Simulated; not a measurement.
# Te2Ge2Al, HSE06: a self-consistent calculation at fixed positions

Program: an electronic-structure code (development build), plane waves with its own PAW datasets. The cell is a crystal's, with a point defect. It was generated, and needn't be a real material.

## Input

Lengths are in Å, energies in eV and positions fractional. Keys for the starting density, mixing and convergence are left out.

```yaml
crystal:
  lattice:
    - [-3.154608, 6.391321, 3.123612]
    - [3.17589, -0.005911, 3.156716]
    - [3.163752, 3.19712, 0.006226]
  atoms:
    - { symbol: Te, position: [0.246434, 0.754848, 0.511228] }
    - { symbol: Te, position: [0.747772, 0.246925, 0.511682] }
    - { symbol: Ge, position: [0.007476, 0.035182, 0.993181] }
    - { symbol: Ge, position: [0.497074, 0.514725, 0.983854] }
    - { symbol: Al, position: [0.119379, 0.40846, 0.281034] }
kpoints:
  mp_grid: { grid: [2, 3, 3], shift: [0, 0, 0] }
magnetization:
  spin_polarized: false
scf:
  occupations: { method: fermi_dirac, width: 0.0252 }
hamiltonian:
  pseudopotentials: { kind: paw }
  xc: hse06
basis:
  ecutwfc: 420
```

## Result

The hybrid ran on the mesh above. Its free energy and density were then corrected to a 3×5×5 mesh, by adding the change that a PBE run showed between the two meshes.

- Free energy: -23096.5970 eV per cell, -4619.3194 eV per atom (its zero depends on the PAW datasets)
- Valence electrons: 63
- k-points at the start of the run: 10
- Spin: not polarised

Electrons near each atom are the smooth valence density's integral over a sphere (radii in Å: Te 1.40, Ge 1.40, Al 1.40). The spheres may overlap, only waves up to 11 Å⁻¹ are summed, and the values aren't ionic charges.

| Atom | Electrons |
|---|---|
| Te 1 | 14.18 |
| Te 2 | 14.04 |
| Ge 3 | 12.73 |
| Ge 4 | 12.50 |
| Al 5 | 2.25 |

Long-wave Fourier components of the smooth valence density, as its integral over the cell times exp(-iG·r), in electrons:

| h k l | d, Å | Re | Im |
|---|---|---|---|
| 1 0 0 | 7.294 | 1.78 | -2.33 |
| 1 0 1 | 3.848 | -0.89 | -1.95 |
| 0 1 1 | 3.824 | -1.03 | -0.98 |
| 0 1 0 | 3.812 | -0.50 | -1.95 |
| 1 -1 0 | 3.673 | -1.00 | 3.42 |
| 1 1 1 | 3.664 | -0.43 | 0.08 |
| 0 0 1 | 3.654 | -0.71 | 2.16 |
| 2 0 0 | 3.647 | -0.52 | -2.36 |
| 2 0 1 | 3.198 | 38.9 | 0.24 |
| 1 -1 -1 | 3.164 | 38.6 | 2.97 |
| 1 1 0 | 3.145 | 38.2 | -2.99 |
| 2 -1 0 | 2.923 | -0.35 | 0.30 |
| 2 1 1 | 2.909 | 0.34 | -2.86 |
| 1 0 -1 | 2.889 | 0.16 | 0.22 |

This state isn't known to be the ground state.
